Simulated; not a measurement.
# N2Br2H8, PBE: a self-consistent calculation at fixed positions

Program: an electronic-structure code (development build), plane waves with its own PAW datasets. The cell is disordered. It was generated, and needn't be a real material.

## Input

Lengths are in Å, energies in eV and positions fractional. Keys for the starting density, mixing and convergence are left out.

```yaml
crystal:
  lattice:
    - [5.257972, -0.279326, -0.583779]
    - [-0.735519, 5.304381, 0.740142]
    - [0.111424, -0.031614, 5.535472]
  atoms:
    - { symbol: "N", position: [0.364484, 0.689572, 0.055591] }
    - { symbol: "N", position: [0.130681, 0.982246, 0.240746] }
    - { symbol: Br, position: [0.182203, 0.268637, 0.744307] }
    - { symbol: Br, position: [0.644898, 0.300888, 0.357674] }
    - { symbol: H, position: [0.645302, 0.979184, 0.76352] }
    - { symbol: H, position: [0.110534, 0.579884, 0.353666] }
    - { symbol: H, position: [0.47457, 0.822022, 0.504974] }
    - { symbol: H, position: [0.999746, 0.802612, 0.898021] }
    - { symbol: H, position: [0.166933, 0.752372, 0.641435] }
    - { symbol: H, position: [0.673052, 0.631751, 0.848432] }
    - { symbol: H, position: [0.818837, 0.7777, 0.461089] }
    - { symbol: H, position: [0.951839, 0.481888, 0.021963] }
kpoints:
  mp_grid: { grid: [4, 4, 4], shift: [0.0, 0.5, 0.5] }
magnetization:
  spin_polarized: false
scf:
  occupations: { method: fermi_dirac }
  lower_state_search: "off"
hamiltonian:
  pseudopotentials: { kind: paw }
  xc: pbe
basis:
  ecutwfc: 420
```

## Result

- Free energy: -6437.1972 eV per cell, -536.4331 eV per atom (its zero depends on the PAW datasets)
- Energy extrapolated to zero smearing: -6437.0880 eV per cell
- Valence electrons: 32
- k-points at the start of the run: 32
- Spin: not polarised

Electrons near each atom are the smooth valence density's integral over a sphere (radii in Å: N 1.02, Br 1.40, H 0.66). The spheres may overlap, only waves up to 11 Å⁻¹ are summed, and the values aren't ionic charges.

| Atom | Electrons |
|---|---|
| N 1 | 4.07 |
| N 2 | 4.06 |
| Br 3 | 5.80 |
| Br 4 | 5.78 |
| H 5 | 0.38 |
| H 6 | 0.37 |
| H 7 | 0.40 |
| H 8 | 0.40 |
| H 9 | 0.40 |
| H 10 | 0.41 |
| H 11 | 0.39 |
| H 12 | 0.38 |

Long-wave Fourier components of the smooth valence density, as its integral over the cell times exp(-iG·r), in electrons:

| h k l | d, Å | Re | Im |
|---|---|---|---|
| 0 0 1 | 5.479 | 0.25 | -3.06 |
| 0 1 0 | 5.261 | 0.00 | -1.54 |
| 1 0 0 | 5.177 | 0.29 | -6.05 |
| 1 -1 0 | 4.107 | 0.73 | -1.21 |
| 0 1 1 | 4.029 | 0.61 | 3.06 |
| 1 0 -1 | 3.893 | -1.63 | -5.33 |
| 1 0 1 | 3.645 | 1.47 | -2.68 |
| 0 1 -1 | 3.597 | -2.58 | 6.29 |
| 1 -1 -1 | 3.533 | 5.86 | 0.45 |
| 1 1 0 | 3.379 | 4.50 | -2.55 |
| 1 -1 1 | 3.085 | -4.86 | 5.85 |
| 1 1 1 | 2.915 | 0.47 | -9.39 |
| 1 1 -1 | 2.838 | 2.08 | 5.48 |
| 0 0 2 | 2.739 | -2.83 | 0.87 |

This state isn't known to be the ground state.
